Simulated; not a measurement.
# S3Nb3FeO3Ba, r2SCAN +U: a self-consistent calculation at fixed positions

Program: an electronic-structure code (development build), plane waves with its own PAW datasets. The cell is a stack of two films. It was generated, and needn't be a real material.

## Input

Lengths are in Å, energies in eV and positions fractional. Keys for the starting density, mixing and convergence are left out.

```yaml
crystal:
  lattice:
    - [3.645325, -0.012524, -0.011405]
    - [0.012269, -3.585829, -0.022025]
    - [-0.039929, 0.078712, 12.929774]
  atoms:
    - { symbol: S, position: [0.953099, 0.587536, 0.059115] }
    - { symbol: S, position: [0.443098, 0.670913, 0.234859] }
    - { symbol: S, position: [0.962855, 0.613229, 0.418905] }
    - { symbol: Nb, position: [0.488998, 0.132581, 0.112888] }
    - { symbol: Nb, position: [0.023708, 0.180979, 0.299203] }
    - { symbol: Nb, position: [0.47787, 0.12071, 0.490251] }
    - { symbol: Fe, position: [0.553832, 0.922023, 0.863356] }
    - { symbol: O, position: [0.547919, 0.42582, 0.860034] }
    - { symbol: O, position: [0.061533, 0.949223, 0.875308] }
    - { symbol: O, position: [0.584755, 0.928662, 0.682757] }
    - { symbol: Ba, position: [0.003049, 0.403518, 0.680678] }
kpoints:
  mp_grid: { grid: [5, 5, 2], shift: [0.5, 0.0, 0.0] }
magnetization:
  spin_polarized: true
scf:
  occupations: { method: fermi_dirac }
hamiltonian:
  pseudopotentials: { kind: paw }
  xc: r2scan
  hubbard:
    projectors: all-electron-ortho-atomic
    sites: [{ species: Fe, l: d, u_eff: 1.09 }]
basis:
  ecutwfc: 500
```

## Result

- Free energy: -28565.9314 eV per cell, -2596.9029 eV per atom (its zero depends on the PAW datasets)
- Energy extrapolated to zero smearing: -28565.8473 eV per cell
- Valence electrons: 101
- k-points at the start of the run: 26
- Spin: collinear
- Total spin moment of the cell: about 2.9 μB

Electrons near each atom are the smooth valence density's integral over a sphere (radii in Å: S 1.32, Nb 1.40, Fe 1.40, O 0.95, Ba 1.40). The spheres may overlap, only waves up to 11 Å⁻¹ are summed, and the values aren't ionic charges. The spin moments are the program's own, from other spheres that don't overlap.

| Atom | Electrons | Spin moment, μB |
|---|---|---|
| S 1 | 5.42 | 0.04 |
| S 2 | 5.78 | -0.01 |
| S 3 | 5.76 | 0.01 |
| Nb 4 | 11.44 | -0.27 |
| Nb 5 | 11.62 | 0.12 |
| Nb 6 | 11.17 | -0.67 |
| Fe 7 | 16.80 | 3.09 |
| O 8 | 5.76 | 0.23 |
| O 9 | 5.70 | 0.26 |
| O 10 | 5.70 | 0.07 |
| Ba 11 | 7.58 | -0.02 |

Eigenvalues of the Hubbard occupation matrices (spin up; spin down):

- Fe 7 3d: 0.72 0.96 0.99 0.99 0.99; 0.20 0.21 0.27 0.28 0.33

Long-wave Fourier components of the smooth valence density, as its integral over the cell times exp(-iG·r), in electrons:

| h k l | d, Å | Re | Im |
|---|---|---|---|
| 0 0 1 | 12.929 | 5.94 | 3.15 |
| 0 0 2 | 6.464 | -6.97 | 12.4 |
| 0 0 3 | 4.310 | -14.9 | 2.54 |
| 1 0 0 | 3.645 | -15.9 | 3.79 |
| 0 1 0 | 3.586 | 19.2 | -7.38 |
| 1 0 -1 | 3.514 | -0.90 | 12.7 |
| 1 0 1 | 3.503 | -14.9 | -7.85 |
| 0 1 -1 | 3.466 | 13.5 | 1.30 |
| 0 1 1 | 3.444 | -6.07 | 12.2 |
| 0 0 4 | 3.232 | -17.6 | -2.60 |
| 1 0 -2 | 3.184 | -3.52 | -1.17 |
| 1 0 2 | 3.167 | -6.46 | 0.07 |
| 0 1 -2 | 3.152 | 5.93 | -8.35 |
| 0 1 2 | 3.119 | -5.42 | 6.07 |

This state isn't known to be the ground state.
